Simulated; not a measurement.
# O6Ti2, a composed functional: a self-consistent calculation at fixed positions

Program: an electronic-structure code (development build), plane waves with its own PAW datasets. The system is an isolated atom, molecule or cluster in a periodic box.

## Input

Lengths are in Å, energies in eV and positions fractional. Keys for the starting density, mixing and convergence are left out.

```yaml
crystal:
  lattice:
    - [15.444356, 0.0, 0.0]
    - [0.0, 15.444356, 0.0]
    - [0.0, 0.0, 15.444356]
  atoms:
    - { symbol: O, position: [0.5, 0.5, 0.5] }
    - { symbol: Ti, position: [0.556439064, 0.567126251, 0.425697792] }
    - { symbol: O, position: [0.560411127, 0.495284224, 0.336059185] }
    - { symbol: O, position: [0.469057715, 0.633557567, 0.391587526] }
    - { symbol: Ti, position: [0.582121101, 0.400197888, 0.505552834] }
    - { symbol: O, position: [0.578149038, 0.472039915, 0.595191441] }
    - { symbol: O, position: [0.638560166, 0.467324138, 0.431250626] }
    - { symbol: O, position: [0.66950245, 0.333766571, 0.5396631] }
kpoints:
  mp_grid: { grid: [1, 1, 1], shift: [0.0, 0.0, 0.0] }
magnetization:
  spin_polarized: false
scf:
  occupations: { method: fermi_dirac }
  lower_state_search: "off"
hamiltonian:
  pseudopotentials: { kind: paw }
  xc: { exchange: { rpbe: 0.48, pbe: 0.52 }, correlation: pbe }
total_charge: 1
basis:
  ecutwfc: 420
```

## Result

- Free energy: -8398.2123 eV per cell, -1049.7765 eV per atom (its zero depends on the PAW datasets)
- Energy extrapolated to zero smearing: -8398.1052 eV per cell
- Valence electrons: 59
- k-points at the start of the run: 1
- Spin: not polarised

Electrons near each atom are the smooth valence density's integral over a sphere (radii in Å: O 0.95, Ti 1.40). The spheres may overlap, only waves up to 11 Å⁻¹ are summed, and the values aren't ionic charges.

| Atom | Electrons |
|---|---|
| O 1 | 5.57 |
| Ti 2 | 12.49 |
| O 3 | 5.38 |
| O 4 | 5.40 |
| Ti 5 | 12.49 |
| O 6 | 5.38 |
| O 7 | 5.57 |
| O 8 | 5.40 |

Long-wave Fourier components of the smooth valence density, as its integral over the cell times exp(-iG·r), in electrons:

| h k l | d, Å | Re | Im |
|---|---|---|---|
| 0 0 1 | 15.444 | -50.8 | -11.2 |
| 0 1 0 | 15.444 | -49.9 | -5.14 |
| 1 0 0 | 15.444 | -49.4 | 23.0 |
| 0 1 1 | 10.921 | 48.8 | 16.1 |
| 0 1 -1 | 10.921 | 36.5 | -4.15 |
| 1 0 1 | 10.921 | 43.9 | -9.78 |
| 1 0 -1 | 10.921 | 40.5 | -30.9 |
| 1 1 0 | 10.921 | 51.1 | -17.7 |
| 1 -1 0 | 10.921 | 34.0 | -20.3 |
| 1 1 1 | 8.917 | -52.0 | 6.09 |
| 1 1 -1 | 8.917 | -36.4 | 22.3 |
| 1 -1 1 | 8.917 | -25.1 | 8.37 |
| 1 -1 -1 | 8.917 | -31.0 | 29.1 |
| 0 0 2 | 7.722 | 31.7 | 14.6 |

This state isn't known to be the ground state.
